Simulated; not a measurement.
# Ca2H2I2, a composed functional: a self-consistent calculation at fixed positions

Program: an electronic-structure code (development build), plane waves with its own PAW datasets. The cell is a known structure type with other elements put in, at an estimated volume, with no exact symmetry. It was generated, and needn't be a real material.

## Input

Lengths are in Å, energies in eV and positions fractional. Keys for the starting density, mixing and convergence are left out.

```yaml
crystal:
  lattice:
    - [4.12948296, 0.089948, 0.07034964]
    - [0.089948, 4.01749958, 0.04317349]
    - [0.14425569, 0.0885302, 8.64348317]
  atoms:
    - { symbol: Ca, position: [0.005597, 0.488549, 0.142407] }
    - { symbol: Ca, position: [0.527662, 0.990129, 0.870626] }
    - { symbol: H, position: [0.983687, 0.967111, 3.2e-05] }
    - { symbol: H, position: [0.516006, 0.496807, 0.998668] }
    - { symbol: I, position: [0.006168, 0.506383, 0.678033] }
    - { symbol: I, position: [0.481211, 0.025483, 0.336512] }
kpoints:
  mp_grid: { grid: [5, 5, 2], shift: [0.5, 0.0, 0.0] }
magnetization:
  spin_polarized: false
scf:
  occupations: { method: fermi_dirac, width: 0.0127 }
  lower_state_search: "off"
hamiltonian:
  pseudopotentials: { kind: paw }
  xc:
    exchange: { pbe: { weight: 1.0, kappa: 0.897, mu: 0.1325 } }
    correlation: { pbe: { weight: 1.0, beta: 0.0834 } }
basis:
  ecutwfc: 420
```

## Result

- Free energy: -18470.4046 eV per cell, -3078.4008 eV per atom (its zero depends on the PAW datasets)
- Energy extrapolated to zero smearing: -18470.4046 eV per cell
- Valence electrons: 56
- k-points at the start of the run: 26
- Spin: not polarised

Electrons near each atom are the smooth valence density's integral over a sphere (radii in Å: Ca 1.40, H 0.66, I 1.40). The spheres may overlap, only waves up to 11 Å⁻¹ are summed, and the values aren't ionic charges.

| Atom | Electrons |
|---|---|
| Ca 1 | 8.38 |
| Ca 2 | 8.41 |
| H 3 | 0.64 |
| H 4 | 0.64 |
| I 5 | 15.11 |
| I 6 | 15.11 |

Long-wave Fourier components of the smooth valence density, as its integral over the cell times exp(-iG·r), in electrons:

| h k l | d, Å | Re | Im |
|---|---|---|---|
| 0 0 1 | 8.639 | -1.25 | 0.23 |
| 0 0 2 | 4.319 | -14.1 | 1.46 |
| 1 0 0 | 4.125 | 0.18 | -0.82 |
| 0 1 0 | 4.014 | -0.17 | -1.39 |
| 1 0 1 | 3.771 | -1.24 | 13.0 |
| 1 0 -1 | 3.675 | 2.36 | -9.32 |
| 0 1 1 | 3.668 | -3.20 | -10.0 |
| 0 1 -1 | 3.613 | 2.21 | 11.8 |
| 1 0 2 | 3.034 | -2.92 | -27.1 |
| 0 1 2 | 2.970 | 3.46 | 28.3 |
| 1 1 0 | 2.942 | -29.2 | 1.79 |
| 1 0 -2 | 2.935 | -2.02 | 28.2 |
| 0 1 -2 | 2.912 | 1.45 | -26.3 |
| 0 0 3 | 2.880 | 11.7 | -1.51 |

This state isn't known to be the ground state.
